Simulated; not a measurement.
# GdPbAu, PBE +U: a self-consistent calculation at fixed positions

Program: an electronic-structure code (development build), plane waves with its own PAW datasets. The cell is strained, with displaced atoms. It was generated, and needn't be a real material.

## Input

Lengths are in Å, energies in eV and positions fractional. Keys for the starting density, mixing and convergence are left out.

```yaml
crystal:
  lattice:
    - [-0.000859, 3.435763, 3.374609]
    - [3.447641, 0.016694, 3.357057]
    - [3.438298, 3.408867, 0.026037]
  atoms:
    - { symbol: Gd, position: [0.500852, 0.506646, 0.499451] }
    - { symbol: Pb, position: [0.998032, 0.999064, 0.007898] }
    - { symbol: Au, position: [0.234457, 0.246948, 0.268955] }
kpoints:
  mp_grid: { grid: [5, 5, 5], shift: [0.0, 0.5, 0.5] }
magnetization:
  spin_polarized: true
scf:
  occupations: { method: cold, width: 0.0351 }
hamiltonian:
  pseudopotentials: { kind: paw }
  xc: pbe
  hubbard:
    projectors: all-electron-ortho-atomic
    sites: [{ species: Gd, l: f, u_eff: 2.47 }]
basis:
  ecutwfc: 420
```

## Result

- Free energy: -34389.8556 eV per cell, -11463.2852 eV per atom (its zero depends on the PAW datasets)
- Energy extrapolated to zero smearing: -34389.8556 eV per cell
- Valence electrons: 51
- k-points at the start of the run: 63
- Spin: collinear
- Total spin moment of the cell: about 7.0 μB

Electrons near each atom are the smooth valence density's integral over a sphere (radii in Å: Gd 1.40, Pb 1.40, Au 1.40). The spheres may overlap, only waves up to 11 Å⁻¹ are summed, and the values aren't ionic charges. The spin moments are the program's own, from other spheres that don't overlap.

| Atom | Electrons | Spin moment, μB |
|---|---|---|
| Gd 1 | 15.70 | 7.00 |
| Pb 2 | 12.15 | -0.03 |
| Au 3 | 18.00 | -0.03 |

Eigenvalues of the Hubbard occupation matrices (spin up; spin down):

- Gd 1 4f: 1.00 1.00 1.00 1.00 1.00 1.00 1.00; 0.01 0.01 0.01 0.01 0.01 0.01 0.01

Long-wave Fourier components of the smooth valence density, as its integral over the cell times exp(-iG·r), in electrons:

| h k l | d, Å | Re | Im |
|---|---|---|---|
| 1 0 0 | 3.947 | -1.71 | -14.0 |
| 1 1 1 | 3.946 | -3.07 | 14.5 |
| 0 1 0 | 3.919 | -2.81 | -13.6 |
| 0 0 1 | 3.905 | -4.80 | -14.6 |
| 0 1 1 | 3.443 | 7.08 | 0.48 |
| 1 0 1 | 3.414 | 6.97 | -0.06 |
| 1 1 0 | 3.353 | 6.92 | -1.87 |
| 1 -1 0 | 2.428 | 23.4 | 1.07 |
| 1 1 2 | 2.421 | 23.3 | -1.92 |
| 2 1 1 | 2.408 | 23.1 | 0.37 |
| 1 2 1 | 2.405 | 23.1 | -0.69 |
| 1 0 -1 | 2.399 | 22.9 | 2.25 |
| 0 1 -1 | 2.377 | 22.7 | 1.19 |
| 1 -1 -1 | 2.072 | -3.82 | 7.22 |

This state isn't known to be the ground state.
